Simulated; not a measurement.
# Ce2C4B4, PBE +U: a self-consistent calculation at fixed positions

Program: an electronic-structure code (development build), plane waves with its own PAW datasets. The cell matches entry 1521691 of the Crystallography Open Database, at 1.035 times its volume per atom.

## Input

Lengths are in Å, energies in eV and positions fractional. Keys for the starting density, mixing and convergence are left out.

```yaml
crystal:
  lattice:
    - [5.45771231, 0.0, 0.0]
    - [0.0, 5.45771231, 0.0]
    - [0.0, 0.0, 3.88830899]
  atoms:
    - { symbol: Ce, position: [0.0, 0.0, 0.0], spin: 1.0 }
    - { symbol: Ce, position: [0.5, 0.5, 0.0], spin: -1.0 }
    - { symbol: C, position: [0.16, 0.66, 0.5], spin: 0.0 }
    - { symbol: C, position: [0.34, 0.16, 0.5], spin: 0.0 }
    - { symbol: C, position: [0.84, 0.34, 0.5], spin: 0.0 }
    - { symbol: C, position: [0.66, 0.84, 0.5], spin: 0.0 }
    - { symbol: B, position: [0.361, 0.861, 0.5], spin: 0.0 }
    - { symbol: B, position: [0.139, 0.361, 0.5], spin: 0.0 }
    - { symbol: B, position: [0.639, 0.139, 0.5], spin: 0.0 }
    - { symbol: B, position: [0.861, 0.639, 0.5], spin: 0.0 }
kpoints:
  mp_grid: { grid: [4, 4, 5], shift: [0.5, 0.5, 0.0] }
magnetization:
  spin_polarized: true
scf:
  occupations: { method: fermi_dirac, width: 0.0512 }
hamiltonian:
  pseudopotentials: { kind: paw }
  xc: pbe
  hubbard:
    projectors: all-electron-ortho-atomic
    sites: [{ species: Ce, l: f, u_eff: 3.17 }]
basis:
  ecutwfc: 420
```

## Result

- Free energy: -14781.4647 eV per cell, -1478.1465 eV per atom (its zero depends on the PAW datasets)
- Energy extrapolated to zero smearing: -14781.4567 eV per cell
- Valence electrons: 52
- k-points at the start of the run: 40 (the crystal's symmetry wasn't imposed)
- Spin: collinear
- Total spin moment of the cell: about 0.0 μB

Electrons near each atom are the smooth valence density's integral over a sphere (radii in Å: Ce 1.40, C 1.06, B 1.15). The spheres may overlap, only waves up to 11 Å⁻¹ are summed, and the values aren't ionic charges. The spin moments are the program's own, from other spheres that don't overlap.

| Atom | Electrons | Spin moment, μB |
|---|---|---|
| Ce 1 | 9.37 | 0.97 |
| Ce 2 | 9.37 | -0.97 |
| C 3 | 4.21 | 0.00 |
| C 4 | 4.21 | 0.00 |
| C 5 | 4.21 | 0.00 |
| C 6 | 4.21 | 0.00 |
| B 7 | 3.65 | 0.00 |
| B 8 | 3.65 | 0.00 |
| B 9 | 3.65 | 0.00 |
| B 10 | 3.65 | 0.00 |

Long-wave Fourier components of the smooth valence density, as its integral over the cell times exp(-iG·r), in electrons:

| h k l | d, Å | Re | Im |
|---|---|---|---|
| 0 0 1 | 3.888 | -6.29 | 0.00 |
| 1 1 0 | 3.859 | 6.55 | 0.00 |
| 1 -1 0 | 3.859 | 6.55 | 0.00 |
| 1 1 1 | 2.739 | 12.2 | 0.00 |
| 1 1 -1 | 2.739 | 12.2 | 0.00 |
| 1 -1 1 | 2.739 | 12.2 | 0.00 |
| 1 -1 -1 | 2.739 | 12.2 | 0.00 |
| 0 2 0 | 2.729 | 2.97 | 0.00 |
| 2 0 0 | 2.729 | 2.97 | 0.00 |
| 1 2 0 | 2.441 | -2.88 | 0.00 |
| 1 -2 0 | 2.441 | 2.88 | 0.00 |
| 2 1 0 | 2.441 | 2.88 | 0.00 |
| 2 -1 0 | 2.441 | -2.88 | 0.00 |
| 0 2 1 | 2.234 | 8.06 | 0.00 |

This state isn't known to be the ground state. An open f shell has many self-consistent states, and a run often ends in a higher one.
